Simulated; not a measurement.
# P8Ag6, r2SCAN: a self-consistent calculation at fixed positions

Program: an electronic-structure code (development build), plane waves with its own PAW datasets. The cell is disordered. It was generated, and needn't be a real material.

## Input

Lengths are in Å, energies in eV and positions fractional. Keys for the starting density, mixing and convergence are left out.

```yaml
crystal:
  lattice:
    - [6.21294, 0.016689, -0.442625]
    - [1.016799, 5.587604, -0.978258]
    - [0.526976, 0.513429, 7.29223]
  atoms:
    - { symbol: P, position: [0.698863, 0.135972, 0.058995] }
    - { symbol: P, position: [0.400849, 0.005029, 0.889136] }
    - { symbol: P, position: [0.962033, 0.075578, 0.32788] }
    - { symbol: P, position: [0.78128, 0.495448, 0.945338] }
    - { symbol: P, position: [0.725341, 0.530069, 0.613233] }
    - { symbol: P, position: [0.420884, 0.369876, 0.702388] }
    - { symbol: P, position: [0.273663, 0.569135, 0.986676] }
    - { symbol: P, position: [0.954914, 0.82979, 0.878029] }
    - { symbol: Ag, position: [0.270467, 0.757002, 0.535166] }
    - { symbol: Ag, position: [0.404165, 0.295476, 0.330562] }
    - { symbol: Ag, position: [0.98275, 0.595861, 0.257854] }
    - { symbol: Ag, position: [0.694703, 0.982394, 0.58531] }
    - { symbol: Ag, position: [0.52495, 0.794931, 0.201985] }
    - { symbol: Ag, position: [0.054758, 0.209534, 0.706149] }
kpoints:
  mp_grid: { grid: [3, 3, 3], shift: [0.5, 0.0, 0.5] }
magnetization:
  spin_polarized: false
scf:
  occupations: { method: fermi_dirac }
  lower_state_search: "off"
hamiltonian:
  pseudopotentials: { kind: paw }
  xc: r2scan
basis:
  ecutwfc: 500
```

## Result

- Free energy: -51689.8567 eV per cell, -3692.1326 eV per atom (its zero depends on the PAW datasets)
- Energy extrapolated to zero smearing: -51689.7644 eV per cell
- Valence electrons: 154
- k-points at the start of the run: 14
- Spin: not polarised

Electrons near each atom are the smooth valence density's integral over a sphere (radii in Å: P 1.39, Ag 1.40). The spheres may overlap, only waves up to 11 Å⁻¹ are summed, and the values aren't ionic charges.

| Atom | Electrons |
|---|---|
| P 1 | 4.48 |
| P 2 | 4.28 |
| P 3 | 4.16 |
| P 4 | 4.48 |
| P 5 | 4.36 |
| P 6 | 4.59 |
| P 7 | 4.34 |
| P 8 | 4.41 |
| Ag 9 | 18.00 |
| Ag 10 | 17.97 |
| Ag 11 | 18.01 |
| Ag 12 | 18.09 |
| Ag 13 | 18.05 |
| Ag 14 | 18.13 |

Long-wave Fourier components of the smooth valence density, as its integral over the cell times exp(-iG·r), in electrons:

| h k l | d, Å | Re | Im |
|---|---|---|---|
| 0 0 1 | 7.299 | -29.3 | -11.1 |
| 1 0 0 | 6.113 | -6.54 | -6.44 |
| 0 1 0 | 5.634 | 5.74 | 9.92 |
| 1 0 1 | 4.730 | 0.73 | 25.5 |
| 0 1 -1 | 4.668 | -28.1 | -18.5 |
| 1 0 -1 | 4.645 | 4.46 | -8.38 |
| 1 1 0 | 4.606 | -13.7 | 6.60 |
| 0 1 1 | 4.277 | 8.15 | 19.2 |
| 1 1 -1 | 4.005 | -21.6 | -30.3 |
| 1 -1 0 | 3.797 | -9.84 | 19.2 |
| 1 1 1 | 3.794 | 6.15 | 6.18 |
| 0 0 2 | 3.650 | -22.3 | -17.2 |
| 1 -1 1 | 3.472 | -11.8 | -0.21 |
| 1 -1 -1 | 3.273 | 19.3 | -13.8 |

This state isn't known to be the ground state.
